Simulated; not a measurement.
# Br10N2P2Al2, RPBE: a self-consistent calculation at fixed positions

Program: an electronic-structure code (development build), plane waves with its own PAW datasets. The cell is a slab in vacuum. It was generated, and needn't be a real material.

## Input

Lengths are in Å, energies in eV and positions fractional. Keys for the starting density, mixing and convergence are left out.

```yaml
crystal:
  lattice:
    - [7.579265, 0.0, 0.0]
    - [3.288837, 8.513091, 0.0]
    - [0.0, 0.0, 23.15884872]
  atoms:
    - { symbol: Br, position: [0.515462, 0.161052, 0.62081172] }
    - { symbol: Br, position: [0.573877, 0.237731, 0.37372998] }
    - { symbol: Br, position: [0.801652, 0.311023, 0.56737407] }
    - { symbol: Br, position: [0.295276, 0.085898, 0.42934566] }
    - { symbol: Br, position: [0.381808, 0.785383, 0.56175929] }
    - { symbol: Br, position: [0.716945, 0.621342, 0.43879637] }
    - { symbol: "N", position: [0.949544, 0.995485, 0.63296967] }
    - { symbol: "N", position: [0.148013, 0.404624, 0.36703034] }
    - { symbol: Br, position: [0.069849, 0.573597, 0.61351938] }
    - { symbol: Br, position: [0.027237, 0.822762, 0.38480609] }
    - { symbol: Br, position: [0.777605, 0.981436, 0.51963891] }
    - { symbol: Br, position: [0.321187, 0.417325, 0.47796685] }
    - { symbol: P, position: [0.784179, 0.097886, 0.59217078] }
    - { symbol: P, position: [0.311234, 0.303845, 0.40489747] }
    - { symbol: Al, position: [0.160475, 0.777297, 0.62466731] }
    - { symbol: Al, position: [0.930006, 0.617621, 0.37580897] }
kpoints:
  mp_grid: { grid: [3, 2, 1], shift: [0.5, 0.0, 0.0] }
magnetization:
  spin_polarized: false
scf:
  occupations: { method: cold, width: 0.0183 }
  lower_state_search: "off"
hamiltonian:
  pseudopotentials: { kind: paw }
  xc: rpbe
efield:
  axis: 3
  dipole_correction: true
basis:
  ecutwfc: 420
```

## Result

- Free energy: -31269.4525 eV per cell, -1954.3408 eV per atom (its zero depends on the PAW datasets)
- Energy extrapolated to zero smearing: -31269.4525 eV per cell
- Valence electrons: 96
- k-points at the start of the run: 4
- Spin: not polarised

Electrons near each atom are the smooth valence density's integral over a sphere (radii in Å: Br 1.40, N 1.02, P 1.39, Al 1.40). The spheres may overlap, only waves up to 11 Å⁻¹ are summed, and the values aren't ionic charges.

| Atom | Electrons |
|---|---|
| Br 1 | 6.34 |
| Br 2 | 6.36 |
| Br 3 | 6.27 |
| Br 4 | 6.25 |
| Br 5 | 6.13 |
| Br 6 | 6.17 |
| N 7 | 5.02 |
| N 8 | 5.11 |
| Br 9 | 6.14 |
| Br 10 | 6.12 |
| Br 11 | 6.38 |
| Br 12 | 6.38 |
| P 13 | 6.66 |
| P 14 | 6.86 |
| Al 15 | 2.24 |
| Al 16 | 2.30 |

Long-wave Fourier components of the smooth valence density, as its integral over the cell times exp(-iG·r), in electrons:

| h k l | d, Å | Re | Im |
|---|---|---|---|
| 0 0 1 | 23.159 | -78.2 | -0.50 |
| 0 0 2 | 11.579 | 35.3 | 0.43 |
| 0 1 0 | 8.513 | 3.35 | -9.58 |
| 0 1 1 | 7.990 | -5.20 | 14.8 |
| 0 1 -1 | 7.990 | 0.09 | -0.49 |
| 0 0 3 | 7.720 | 8.14 | 0.23 |
| 1 0 0 | 7.070 | 2.99 | -1.18 |
| 0 1 2 | 6.859 | 4.20 | -12.3 |
| 0 1 -2 | 6.859 | -2.80 | 9.23 |
| 1 1 0 | 6.768 | -0.83 | 23.7 |
| 1 0 1 | 6.762 | -7.33 | 2.52 |
| 1 0 -1 | 6.762 | 6.11 | -1.97 |
| 1 1 1 | 6.497 | 0.90 | -6.77 |
| 1 1 -1 | 6.497 | 0.40 | -27.3 |

This state isn't known to be the ground state.
